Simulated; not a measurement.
# SnMnF6, PBEsol: a self-consistent calculation at fixed positions

Program: an electronic-structure code (development build), plane waves with its own PAW datasets. The cell is strained, with displaced atoms. It was generated, and needn't be a real material.

## Input

Lengths are in Å, energies in eV and positions fractional. Keys for the starting density, mixing and convergence are left out.

```yaml
crystal:
  lattice:
    - [2.701551, 4.678144, 0.064441]
    - [-2.77754, 4.722017, -0.031557]
    - [0.108941, -3.116851, 4.740672]
  atoms:
    - { symbol: Sn, position: [0.995334, 0.002946, 0.993735] }
    - { symbol: Mn, position: [0.507151, 0.50054, 0.516091] }
    - { symbol: F, position: [0.407386, 0.827165, 0.245216] }
    - { symbol: F, position: [0.029292, 0.420109, 0.235147] }
    - { symbol: F, position: [0.809755, 0.012305, 0.244443] }
    - { symbol: F, position: [0.596418, 0.199893, 0.761361] }
    - { symbol: F, position: [0.987553, 0.581075, 0.741045] }
    - { symbol: F, position: [0.197262, 0.969131, 0.745768] }
kpoints:
  mp_grid: { grid: [4, 4, 4], shift: [0.5, 0.5, 0.0] }
magnetization:
  spin_polarized: false
scf:
  occupations: { method: fermi_dirac, width: 0.0121 }
  lower_state_search: "off"
hamiltonian:
  pseudopotentials: { kind: paw }
  xc: pbesol
basis:
  ecutwfc: 420
```

## Result

- Free energy: -14616.8729 eV per cell, -1827.1091 eV per atom (its zero depends on the PAW datasets)
- Energy extrapolated to zero smearing: -14616.8601 eV per cell
- Valence electrons: 71
- k-points at the start of the run: 32
- Spin: not polarised

Electrons near each atom are the smooth valence density's integral over a sphere (radii in Å: Sn 1.40, Mn 1.40, F 0.96). The spheres may overlap, only waves up to 11 Å⁻¹ are summed, and the values aren't ionic charges.

| Atom | Electrons |
|---|---|
| Sn 1 | 12.50 |
| Mn 2 | 13.43 |
| F 3 | 6.63 |
| F 4 | 6.63 |
| F 5 | 6.63 |
| F 6 | 6.65 |
| F 7 | 6.63 |
| F 8 | 6.64 |

Long-wave Fourier components of the smooth valence density, as its integral over the cell times exp(-iG·r), in electrons:

| h k l | d, Å | Re | Im |
|---|---|---|---|
| 0 0 1 | 4.749 | -0.83 | 1.63 |
| 1 0 0 | 4.508 | 4.56 | 0.18 |
| 0 1 0 | 4.483 | 4.47 | 0.23 |
| 1 1 -1 | 4.453 | 3.83 | -2.54 |
| 0 1 -1 | 4.011 | 17.6 | 0.91 |
| 1 1 0 | 3.936 | 17.8 | 0.15 |
| 1 0 -1 | 3.862 | 17.6 | 0.97 |
| 1 0 1 | 2.886 | 20.0 | -0.66 |
| 1 1 -2 | 2.829 | 21.1 | -0.83 |
| 0 1 1 | 2.817 | 20.6 | -2.43 |
| 1 2 -1 | 2.739 | 3.65 | 0.26 |
| 1 -1 0 | 2.738 | 2.43 | -0.47 |
| 2 1 -1 | 2.700 | 4.03 | 0.48 |
| 0 1 -2 | 2.475 | -7.91 | -3.54 |

This state isn't known to be the ground state.
